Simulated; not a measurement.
# GaCo2Hf, r2SCAN: a self-consistent calculation at fixed positions

Program: an electronic-structure code (development build), plane waves with its own PAW datasets. The cell is a known structure type with other elements put in, at an estimated volume. It was generated, and needn't be a real material.

## Input

Lengths are in Å, energies in eV and positions fractional. Keys for the starting density, mixing and convergence are left out.

```yaml
crystal:
  lattice:
    - [0.0, 3.07484, 3.07484]
    - [3.07484, 0.0, 3.07484]
    - [3.07484, 3.07484, 0.0]
  atoms:
    - { symbol: Ga, position: [0.0, 0.0, 0.0] }
    - { symbol: Co, position: [0.25, 0.25, 0.25] }
    - { symbol: Co, position: [0.75, 0.75, 0.75] }
    - { symbol: Hf, position: [0.5, 0.5, 0.5] }
kpoints:
  mp_grid: { grid: [5, 5, 5], shift: [0.0, 0.0, 0.0] }
magnetization:
  spin_polarized: false
scf:
  occupations: { method: fermi_dirac }
  lower_state_search: "off"
hamiltonian:
  pseudopotentials: { kind: paw }
  xc: r2scan
basis:
  ecutwfc: 500
```

## Result

- Free energy: -29787.6579 eV per cell, -7446.9145 eV per atom (its zero depends on the PAW datasets)
- Energy extrapolated to zero smearing: -29787.5929 eV per cell
- Valence electrons: 73
- k-points at the start of the run: 10
- Spin: not polarised

Electrons near each atom are the smooth valence density's integral over a sphere (radii in Å: Ga 1.40, Co 1.39, Hf 1.40). The spheres may overlap, only waves up to 11 Å⁻¹ are summed, and the values aren't ionic charges.

| Atom | Electrons |
|---|---|
| Ga 1 | 12.26 |
| Co 2 | 16.74 |
| Co 3 | 16.74 |
| Hf 4 | 24.10 |

Long-wave Fourier components of the smooth valence density, as its integral over the cell times exp(-iG·r), in electrons:

| h k l | d, Å | Re | Im |
|---|---|---|---|
| 0 0 1 | 3.550 | -9.30 | 0.00 |
| 0 1 0 | 3.550 | -9.30 | 0.00 |
| 1 0 0 | 3.550 | -9.30 | 0.00 |
| 1 1 1 | 3.550 | -9.30 | 0.00 |
| 0 1 1 | 3.075 | 1.27 | 0.00 |
| 1 0 1 | 3.075 | 1.27 | 0.00 |
| 1 1 0 | 3.075 | 1.27 | 0.00 |
| 0 1 -1 | 2.174 | 41.1 | 0.00 |
| 1 0 -1 | 2.174 | 41.1 | 0.00 |
| 1 1 2 | 2.174 | 41.1 | 0.00 |
| 1 2 1 | 2.174 | 41.1 | 0.00 |
| 1 -1 0 | 2.174 | 41.1 | 0.00 |
| 2 1 1 | 2.174 | 41.1 | 0.00 |
| 0 1 2 | 1.854 | -4.53 | 0.00 |

This state isn't known to be the ground state.
